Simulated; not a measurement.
# Si2Y2Ce, PBE: a self-consistent calculation at fixed positions

Program: an electronic-structure code (development build), plane waves with its own PAW datasets. The cell is a known structure type with other elements put in, then strained and with its atoms displaced. It was generated, and needn't be a real material.

## Input

Lengths are in Å, energies in eV and positions fractional. Keys for the starting density, mixing and convergence are left out.

```yaml
crystal:
  lattice:
    - [-0.027429, 4.321142, 0.100375]
    - [4.542137, -0.027429, 0.08785]
    - [2.153066, 2.0277, -5.534597]
  atoms:
    - { symbol: Si, position: [0.359051, 0.344549, 0.256861] }
    - { symbol: Si, position: [0.634283, 0.648285, 0.730196] }
    - { symbol: "Y", position: [0.713859, 0.249486, 0.509579] }
    - { symbol: "Y", position: [0.250273, 0.733505, 0.503999] }
    - { symbol: Ce, position: [0.010461, 0.011642, 0.993367] }
kpoints:
  mp_grid: { grid: [5, 4, 3], shift: [0.5, 0.0, 0.5] }
magnetization:
  spin_polarized: false
scf:
  occupations: { method: gaussian, width: 0.2823 }
  lower_state_search: "off"
hamiltonian:
  pseudopotentials: { kind: paw }
  xc: pbe
basis:
  ecutwfc: 420
```

## Result

- Free energy: -15543.8389 eV per cell, -3108.7678 eV per atom (its zero depends on the PAW datasets)
- Energy extrapolated to zero smearing: -15543.6626 eV per cell
- Valence electrons: 42
- k-points at the start of the run: 31
- Spin: not polarised

Electrons near each atom are the smooth valence density's integral over a sphere (radii in Å: Si 1.40, Y 1.40, Ce 1.40). The spheres may overlap, only waves up to 11 Å⁻¹ are summed, and the values aren't ionic charges.

| Atom | Electrons |
|---|---|
| Si 1 | 3.57 |
| Si 2 | 3.69 |
| Y 3 | 9.42 |
| Y 4 | 9.42 |
| Ce 5 | 9.27 |

Long-wave Fourier components of the smooth valence density, as its integral over the cell times exp(-iG·r), in electrons:

| h k l | d, Å | Re | Im |
|---|---|---|---|
| 0 0 1 | 5.621 | -9.02 | 1.10 |
| 0 1 0 | 4.266 | 3.81 | -0.63 |
| 0 1 1 | 4.154 | 4.61 | -0.43 |
| 1 0 0 | 4.093 | 2.50 | -0.69 |
| 1 0 1 | 3.972 | 5.20 | -0.25 |
| 1 -1 0 | 3.150 | -3.53 | -0.62 |
| 1 1 1 | 3.107 | -3.71 | -1.62 |
| 0 1 -1 | 2.946 | 6.67 | -0.51 |
| 1 0 -1 | 2.895 | 7.33 | -0.30 |
| 0 1 2 | 2.837 | 4.68 | 0.22 |
| 0 0 2 | 2.811 | 11.9 | -0.69 |
| 1 1 0 | 2.789 | 13.0 | 0.99 |
| 1 0 2 | 2.769 | 4.60 | 0.18 |
| 1 -1 -1 | 2.755 | 13.1 | 0.81 |

This state isn't known to be the ground state.
